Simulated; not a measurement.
# Sm4Mo2Si4C2, r2SCAN: a self-consistent calculation at fixed positions

Program: an electronic-structure code (development build), plane waves with its own PAW datasets. The cell is a known structure type with other elements put in, at an estimated volume. It was generated, and needn't be a real material.

## Input

Lengths are in Å, energies in eV and positions fractional. Keys for the starting density, mixing and convergence are left out.

```yaml
crystal:
  lattice:
    - [7.006662, 0.0, 0.0]
    - [0.0, 7.006662, 0.0]
    - [0.0, 0.0, 4.209306]
  atoms:
    - { symbol: Sm, position: [0.17667, 0.67667, 0.5] }
    - { symbol: Sm, position: [0.32333, 0.17667, 0.5] }
    - { symbol: Sm, position: [0.82333, 0.32333, 0.5] }
    - { symbol: Sm, position: [0.67667, 0.82333, 0.5] }
    - { symbol: Mo, position: [0.0, 0.0, 0.0] }
    - { symbol: Mo, position: [0.5, 0.5, 0.0] }
    - { symbol: Si, position: [0.37504, 0.87504, 0.0] }
    - { symbol: Si, position: [0.12496, 0.37504, 0.0] }
    - { symbol: Si, position: [0.62496, 0.12496, 0.0] }
    - { symbol: Si, position: [0.87504, 0.62496, 0.0] }
    - { symbol: C, position: [0.0, 0.0, 0.5] }
    - { symbol: C, position: [0.5, 0.5, 0.5] }
kpoints:
  mp_grid: { grid: [3, 3, 4], shift: [0.0, 0.0, 0.0] }
magnetization:
  spin_polarized: false
scf:
  occupations: { method: fermi_dirac }
  lower_state_search: standard
hamiltonian:
  pseudopotentials: { kind: paw }
  xc: r2scan
basis:
  ecutwfc: 500
```

## Result

- Free energy: -46014.4666 eV per cell, -3834.5389 eV per atom (its zero depends on the PAW datasets)
- Energy extrapolated to zero smearing: -46014.1276 eV per cell
- Valence electrons: 116
- k-points at the start of the run: 19 (the crystal's symmetry wasn't imposed)
- Spin: not polarised

Electrons near each atom are the smooth valence density's integral over a sphere (radii in Å: Sm 1.40, Mo 1.40, Si 1.40, C 1.06). The spheres may overlap, only waves up to 11 Å⁻¹ are summed, and the values aren't ionic charges.

| Atom | Electrons |
|---|---|
| Sm 1 | 13.83 |
| Sm 2 | 13.83 |
| Sm 3 | 13.83 |
| Sm 4 | 13.83 |
| Mo 5 | 12.72 |
| Mo 6 | 12.72 |
| Si 7 | 3.50 |
| Si 8 | 3.50 |
| Si 9 | 3.50 |
| Si 10 | 3.50 |
| C 11 | 3.79 |
| C 12 | 3.79 |

Long-wave Fourier components of the smooth valence density, as its integral over the cell times exp(-iG·r), in electrons:

| h k l | d, Å | Re | Im |
|---|---|---|---|
| 1 1 0 | 4.955 | 13.9 | 0.00 |
| 1 -1 0 | 4.955 | 13.9 | 0.00 |
| 0 0 1 | 4.209 | -22.6 | 0.00 |
| 0 2 0 | 3.503 | -0.80 | 0.00 |
| 2 0 0 | 3.503 | -0.79 | 0.00 |
| 1 1 1 | 3.208 | 16.0 | 0.00 |
| 1 1 -1 | 3.208 | 16.0 | 0.00 |
| 1 -1 1 | 3.208 | 16.0 | 0.00 |
| 1 -1 -1 | 3.208 | 16.0 | 0.00 |
| 1 2 0 | 3.134 | -22.1 | 0.00 |
| 1 -2 0 | 3.134 | 22.1 | 0.00 |
| 2 1 0 | 3.134 | 22.2 | 0.00 |
| 2 -1 0 | 3.134 | -22.2 | 0.00 |
| 0 2 1 | 2.693 | 27.9 | 0.00 |

This state isn't known to be the ground state.
